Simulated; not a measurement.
# N8Ge6, r2SCAN: a self-consistent calculation at fixed positions

Program: an electronic-structure code (development build), plane waves with its own PAW datasets. The cell matches entry 1532511 of the Crystallography Open Database, at 1.000 times its volume per atom.

## Input

Lengths are in Å, energies in eV and positions fractional. Keys for the starting density, mixing and convergence are left out.

```yaml
crystal:
  lattice:
    - [-3.432773, 3.432773, 3.432773]
    - [3.432773, -3.432773, 3.432773]
    - [3.432773, 3.432773, -3.432773]
  atoms:
    - { symbol: "N", position: [0.5552, 0.5552, 0.5552] }
    - { symbol: "N", position: [0.4448, 0.5, 0.0] }
    - { symbol: "N", position: [0.5, 0.0, 0.9448] }
    - { symbol: "N", position: [0.0, 0.4448, 0.5] }
    - { symbol: "N", position: [0.9448, 0.5, 0.0] }
    - { symbol: "N", position: [0.0552, 0.0552, 0.0552] }
    - { symbol: "N", position: [0.0, 0.9448, 0.5] }
    - { symbol: "N", position: [0.5, 0.0, 0.4448] }
    - { symbol: Ge, position: [0.25, 0.125, 0.875] }
    - { symbol: Ge, position: [0.875, 0.25, 0.125] }
    - { symbol: Ge, position: [0.75, 0.375, 0.625] }
    - { symbol: Ge, position: [0.625, 0.75, 0.375] }
    - { symbol: Ge, position: [0.125, 0.875, 0.25] }
    - { symbol: Ge, position: [0.375, 0.625, 0.75] }
kpoints:
  mp_grid: { grid: [4, 4, 4], shift: [0.5, 0.5, 0.5] }
magnetization:
  spin_polarized: false
scf:
  occupations: { method: cold, width: 0.0732 }
  lower_state_search: "off"
hamiltonian:
  pseudopotentials: { kind: paw }
  xc: r2scan
basis:
  ecutwfc: 500
```

## Result

- Free energy: -28897.3429 eV per cell, -2064.0959 eV per atom (its zero depends on the PAW datasets)
- Energy extrapolated to zero smearing: -28897.3429 eV per cell
- Valence electrons: 124
- k-points at the start of the run: 6
- Spin: not polarised

Electrons near each atom are the smooth valence density's integral over a sphere (radii in Å: N 1.02, Ge 1.40). The spheres may overlap, only waves up to 11 Å⁻¹ are summed, and the values aren't ionic charges.

| Atom | Electrons |
|---|---|
| N 1 | 5.13 |
| N 2 | 5.13 |
| N 3 | 5.13 |
| N 4 | 5.13 |
| N 5 | 5.13 |
| N 6 | 5.13 |
| N 7 | 5.13 |
| N 8 | 5.13 |
| Ge 9 | 14.14 |
| Ge 10 | 14.14 |
| Ge 11 | 14.14 |
| Ge 12 | 14.14 |
| Ge 13 | 14.14 |
| Ge 14 | 14.14 |

Long-wave Fourier components of the smooth valence density, as the integral over the cell of the density times exp(-iG·r), in electrons:

| h k l | d, Å | Re | Im |
|---|---|---|---|
| 1 1 0 | 2.803 | 16.6 | -30.2 |
| 1 1 -2 | 2.803 | -16.6 | 30.2 |
| 2 0 -1 | 2.803 | 16.6 | 30.2 |
| 0 1 1 | 2.803 | 16.6 | -30.2 |
| 0 1 -2 | 2.803 | 16.6 | -30.2 |
| 0 2 -1 | 2.803 | -16.6 | -30.2 |
| 1 0 1 | 2.803 | 16.6 | -30.2 |
| 1 0 -2 | 2.803 | -16.6 | 30.2 |
| 1 -2 1 | 2.803 | -16.6 | 30.2 |
| 2 -1 0 | 2.803 | -16.6 | -30.2 |
| 1 -2 0 | 2.803 | 16.6 | -30.2 |
| 2 -1 -1 | 2.803 | -16.6 | -30.2 |
| 0 0 2 | 2.427 | 3.44 | 0.00 |
| 0 2 0 | 2.427 | 3.44 | 0.00 |

This state isn't known to be the ground state.
